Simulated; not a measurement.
# O8Mo2Cu2, PBE: a self-consistent calculation at fixed positions

Program: an electronic-structure code (development build), plane waves with its own PAW datasets. The cell matches entry 1535336 of the Crystallography Open Database, at 1.044 times its volume per atom.

## Input

Lengths are in Å, energies in eV and positions fractional. Keys for the starting density, mixing and convergence are left out.

```yaml
crystal:
  lattice:
    - [4.804336, 0.0, 0.0]
    - [-0.220124, 4.936763, 0.0]
    - [-0.932041, 0.065777, 5.873703]
  atoms:
    - { symbol: O, position: [0.7872, 0.5738, 0.3783] }
    - { symbol: O, position: [0.2128, 0.4262, 0.6217] }
    - { symbol: Mo, position: [0.03598, 0.25649, 0.32487] }
    - { symbol: Mo, position: [0.96402, 0.74351, 0.67513] }
    - { symbol: O, position: [0.2202, 0.953, 0.4055] }
    - { symbol: O, position: [0.7798, 0.047, 0.5945] }
    - { symbol: Cu, position: [0.48962, 0.24404, 0.84441] }
    - { symbol: Cu, position: [0.51038, 0.75596, 0.15559] }
    - { symbol: O, position: [0.2496, 0.4282, 0.1465] }
    - { symbol: O, position: [0.7504, 0.5718, 0.8535] }
    - { symbol: O, position: [0.7348, 0.1009, 0.1212] }
    - { symbol: O, position: [0.2652, 0.8991, 0.8788] }
kpoints:
  mp_grid: { grid: [4, 4, 3], shift: [0.5, 0.0, 0.5] }
magnetization:
  spin_polarized: false
scf:
  occupations: { method: fermi_dirac }
  lower_state_search: "off"
hamiltonian:
  pseudopotentials: { kind: paw }
  xc: pbe
basis:
  ecutwfc: 420
```

## Result

- Free energy: -27699.4051 eV per cell, -2308.2838 eV per atom (its zero depends on the PAW datasets)
- Energy extrapolated to zero smearing: -27699.3232 eV per cell
- Valence electrons: 114
- k-points at the start of the run: 24
- Spin: not polarised

Electrons near each atom are the smooth valence density's integral over a sphere (radii in Å: O 0.95, Mo 1.40, Cu 1.40). The spheres may overlap, only waves up to 11 Å⁻¹ are summed, and the values aren't ionic charges.

| Atom | Electrons |
|---|---|
| O 1 | 5.70 |
| O 2 | 5.70 |
| Mo 3 | 13.77 |
| Mo 4 | 13.77 |
| O 5 | 5.68 |
| O 6 | 5.68 |
| Cu 7 | 18.73 |
| Cu 8 | 18.73 |
| O 9 | 5.71 |
| O 10 | 5.71 |
| O 11 | 5.70 |
| O 12 | 5.70 |

Long-wave Fourier components of the smooth valence density, as the integral over the cell of the density times exp(-iG·r), in electrons:

| h k l | d, Å | Re | Im |
|---|---|---|---|
| 0 0 1 | 5.874 | 6.54 | 0.00 |
| 0 1 0 | 4.936 | 0.07 | 0.00 |
| 1 0 0 | 4.741 | -9.51 | 0.00 |
| 1 0 -1 | 4.007 | -28.2 | 0.00 |
| 0 1 1 | 3.800 | 6.94 | 0.00 |
| 0 1 -1 | 3.758 | -7.10 | 0.00 |
| 1 -1 0 | 3.494 | 2.99 | 0.00 |
| 1 0 1 | 3.436 | -29.7 | 0.00 |
| 1 1 0 | 3.349 | -8.48 | 0.00 |
| 1 -1 -1 | 3.179 | -41.8 | 0.00 |
| 1 1 -1 | 3.047 | 36.3 | 0.00 |
| 0 0 2 | 2.937 | -17.7 | 0.00 |
| 1 -1 1 | 2.853 | 32.4 | 0.00 |
| 1 1 1 | 2.789 | -30.9 | 0.00 |

This state isn't known to be the ground state.
